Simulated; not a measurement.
# Ru2O6Sr2, r2SCAN: a self-consistent calculation at fixed positions

Program: an electronic-structure code (development build), plane waves with its own PAW datasets. The cell is a known structure type with other elements put in, at an estimated volume. It was generated, and needn't be a real material.

## Input

Lengths are in Å, energies in eV and positions fractional. Keys for the starting density, mixing and convergence are left out.

```yaml
crystal:
  lattice:
    - [0.0, 4.05066796, 4.05066796]
    - [4.05066796, 0.0, 4.05066796]
    - [4.05066796, 4.05066796, 0.0]
  atoms:
    - { symbol: Ru, position: [0.0, 0.0, 0.0], spin: 4.0 }
    - { symbol: Ru, position: [0.5, 0.5, 0.5], spin: 4.0 }
    - { symbol: O, position: [0.75, 0.25, 0.25] }
    - { symbol: O, position: [0.25, 0.75, 0.75] }
    - { symbol: O, position: [0.25, 0.75, 0.25] }
    - { symbol: O, position: [0.75, 0.25, 0.75] }
    - { symbol: O, position: [0.25, 0.25, 0.75] }
    - { symbol: O, position: [0.75, 0.75, 0.25] }
    - { symbol: Sr, position: [0.25, 0.25, 0.25] }
    - { symbol: Sr, position: [0.75, 0.75, 0.75] }
kpoints:
  mp_grid: { grid: [4, 4, 4], shift: [0.0, 0.0, 0.0] }
magnetization:
  spin_polarized: true
scf:
  occupations: { method: fermi_dirac, width: 0.027 }
hamiltonian:
  pseudopotentials: { kind: paw }
  xc: r2scan
basis:
  ecutwfc: 500
```

## Result

- Free energy: -22307.3974 eV per cell, -2230.7397 eV per atom (its zero depends on the PAW datasets)
- Energy extrapolated to zero smearing: -22307.3945 eV per cell
- Valence electrons: 88
- k-points at the start of the run: 8
- Spin: collinear
- Total spin moment of the cell: about 4.4 μB

Electrons near each atom are the smooth valence density's integral over a sphere (radii in Å: Ru 1.40, O 0.95, Sr 1.40). The spheres may overlap, only waves up to 11 Å⁻¹ are summed, and the values aren't ionic charges. The spin moments are the program's own, from other spheres that don't overlap.

| Atom | Electrons | Spin moment, μB |
|---|---|---|
| Ru 1 | 15.38 | 1.27 |
| Ru 2 | 15.38 | 1.27 |
| O 3 | 5.69 | 0.18 |
| O 4 | 5.69 | 0.18 |
| O 5 | 5.69 | 0.18 |
| O 6 | 5.69 | 0.18 |
| O 7 | 5.69 | 0.18 |
| O 8 | 5.69 | 0.18 |
| Sr 9 | 7.96 | 0.00 |
| Sr 10 | 7.96 | 0.00 |

Long-wave Fourier components of the smooth valence density, as its integral over the cell times exp(-iG·r), in electrons:

| h k l | d, Å | Re | Im |
|---|---|---|---|
| 0 1 1 | 4.051 | 21.3 | 0.00 |
| 1 0 1 | 4.051 | 21.3 | 0.00 |
| 1 1 0 | 4.051 | 21.3 | 0.00 |
| 0 1 -1 | 2.864 | 18.0 | 0.00 |
| 1 0 -1 | 2.864 | 18.0 | 0.00 |
| 1 1 2 | 2.864 | 18.0 | 0.00 |
| 1 2 1 | 2.864 | 18.0 | 0.00 |
| 1 -1 0 | 2.864 | 18.0 | 0.00 |
| 2 1 1 | 2.864 | 18.0 | 0.00 |
| 0 0 2 | 2.339 | -13.8 | 0.00 |
| 0 2 0 | 2.339 | -13.8 | 0.00 |
| 2 0 0 | 2.339 | -13.8 | 0.00 |
| 2 2 2 | 2.339 | -13.8 | 0.00 |
| 0 2 2 | 2.025 | 34.8 | 0.00 |

This state isn't known to be the ground state.
